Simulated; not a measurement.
# Rh3Pr, PBE: a self-consistent calculation at fixed positions

Program: an electronic-structure code (development build), plane waves with its own PAW datasets. The cell is a known structure type with other elements put in, at an estimated volume. It was generated, and needn't be a real material.

## Input

Lengths are in Å, energies in eV and positions fractional. Keys for the starting density, mixing and convergence are left out.

```yaml
crystal:
  lattice:
    - [4.211525, 0.0, 0.0]
    - [0.0, 4.211525, 0.0]
    - [0.0, 0.0, 4.211525]
  atoms:
    - { symbol: Rh, position: [0.0, 0.5, 0.5] }
    - { symbol: Rh, position: [0.5, 0.0, 0.5] }
    - { symbol: Rh, position: [0.5, 0.5, 0.0] }
    - { symbol: Pr, position: [0.0, 0.0, 0.0] }
kpoints:
  mp_grid: { grid: [4, 4, 4], shift: [0.0, 0.0, 0.0] }
magnetization:
  spin_polarized: false
scf:
  occupations: { method: gaussian, width: 0.2836 }
  lower_state_search: "off"
hamiltonian:
  pseudopotentials: { kind: paw }
  xc: pbe
basis:
  ecutwfc: 420
```

## Result

- Free energy: -26144.8493 eV per cell, -6536.2123 eV per atom (its zero depends on the PAW datasets)
- Energy extrapolated to zero smearing: -26144.6463 eV per cell
- Valence electrons: 64
- k-points at the start of the run: 10
- Spin: not polarised

Electrons near each atom are the smooth valence density's integral over a sphere (radii in Å: Rh 1.40, Pr 1.40). The spheres may overlap, only waves up to 11 Å⁻¹ are summed, and the values aren't ionic charges.

| Atom | Electrons |
|---|---|
| Rh 1 | 16.08 |
| Rh 2 | 16.08 |
| Rh 3 | 16.08 |
| Pr 4 | 10.56 |

Long-wave Fourier components of the smooth valence density, as the integral over the cell of the density times exp(-iG·r), in electrons:

| h k l | d, Å | Re | Im |
|---|---|---|---|
| 0 0 1 | 4.212 | -5.13 | 0.00 |
| 0 1 0 | 4.212 | -5.13 | 0.00 |
| 1 0 0 | 4.212 | -5.13 | 0.00 |
| 0 1 1 | 2.978 | -5.14 | 0.00 |
| 0 1 -1 | 2.978 | -5.14 | 0.00 |
| 1 0 1 | 2.978 | -5.14 | 0.00 |
| 1 0 -1 | 2.978 | -5.14 | 0.00 |
| 1 1 0 | 2.978 | -5.14 | 0.00 |
| 1 -1 0 | 2.978 | -5.14 | 0.00 |
| 1 1 1 | 2.432 | 29.8 | 0.00 |
| 1 1 -1 | 2.432 | 29.8 | 0.00 |
| 1 -1 1 | 2.432 | 29.8 | 0.00 |
| 1 -1 -1 | 2.432 | 29.8 | 0.00 |
| 0 0 2 | 2.106 | 24.3 | 0.00 |

This state isn't known to be the ground state. Spin polarisation was switched off, and a magnetic state may lie much lower.
